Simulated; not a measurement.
# BiMg2N, a composed functional: a self-consistent calculation at fixed positions

Program: an electronic-structure code (development build), plane waves with its own PAW datasets. The cell is a known structure type with other elements put in, at an estimated volume. It was generated, and needn't be a real material.

## Input

Lengths are in Å, energies in eV and positions fractional. Keys for the starting density, mixing and convergence are left out.

```yaml
crystal:
  lattice:
    - [1.697038, 2.939354, 0.0]
    - [-1.697038, 2.939354, 0.0]
    - [-1.697038, 0.979782, 6.520708]
  atoms:
    - { symbol: Bi, position: [0.0, 0.0, 0.0] }
    - { symbol: Mg, position: [0.2764, 0.4472, 0.8292] }
    - { symbol: Mg, position: [0.7236, 0.5528, 0.1708] }
    - { symbol: "N", position: [0.5, 0.0, 0.5] }
kpoints:
  mp_grid: { grid: [4, 4, 2], shift: [0, 0, 0] }
magnetization:
  spin_polarized: false
scf:
  occupations: { method: gaussian, width: 0.2119 }
hamiltonian:
  pseudopotentials: { kind: paw }
  xc:
    exchange: pbe
    correlation: pbe
    exx: { coeff: 0.125, omega: 0.101 }
basis:
  ecutwfc: 420
```

## Result

The hybrid ran on the mesh above. Its free energy and density were then corrected to a 6×6×3 mesh, by adding the change that a PBE run showed between the two meshes.

- Free energy: -16616.7389 eV per cell, -4154.1847 eV per atom (its zero depends on the PAW datasets)
- Valence electrons: 40
- k-points at the start of the run: 14
- Spin: not polarised

Electrons near each atom are the smooth valence density's integral over a sphere (radii in Å: Bi 1.40, Mg 1.40, N 1.02). The spheres may overlap, only waves up to 11 Å⁻¹ are summed, and the values aren't ionic charges.

| Atom | Electrons |
|---|---|
| Bi 1 | 14.05 |
| Mg 2 | 10.09 |
| Mg 3 | 10.09 |
| N 4 | 4.25 |

Long-wave Fourier components of the smooth valence density, as its integral over the cell times exp(-iG·r), in electrons:

| h k l | d, Å | Re | Im |
|---|---|---|---|
| 0 0 1 | 6.521 | 16.8 | 0.00 |
| 0 0 2 | 3.260 | 4.45 | 0.00 |
| 0 1 1 | 2.907 | 2.12 | 0.00 |
| 1 0 0 | 2.907 | 2.13 | 0.00 |
| 1 1 0 | 2.907 | 2.13 | 0.00 |
| 0 1 0 | 2.815 | -2.42 | 0.00 |
| 1 0 -1 | 2.815 | -2.44 | 0.00 |
| 1 1 1 | 2.815 | -2.44 | 0.00 |
| 0 1 2 | 2.519 | 19.3 | 0.00 |
| 1 0 1 | 2.519 | 19.3 | 0.00 |
| 1 1 -1 | 2.519 | 19.3 | 0.00 |
| 1 0 -2 | 2.350 | -6.11 | 0.00 |
| 0 1 -1 | 2.350 | -6.13 | 0.00 |
| 1 1 2 | 2.350 | -6.11 | 0.00 |

This state isn't known to be the ground state.
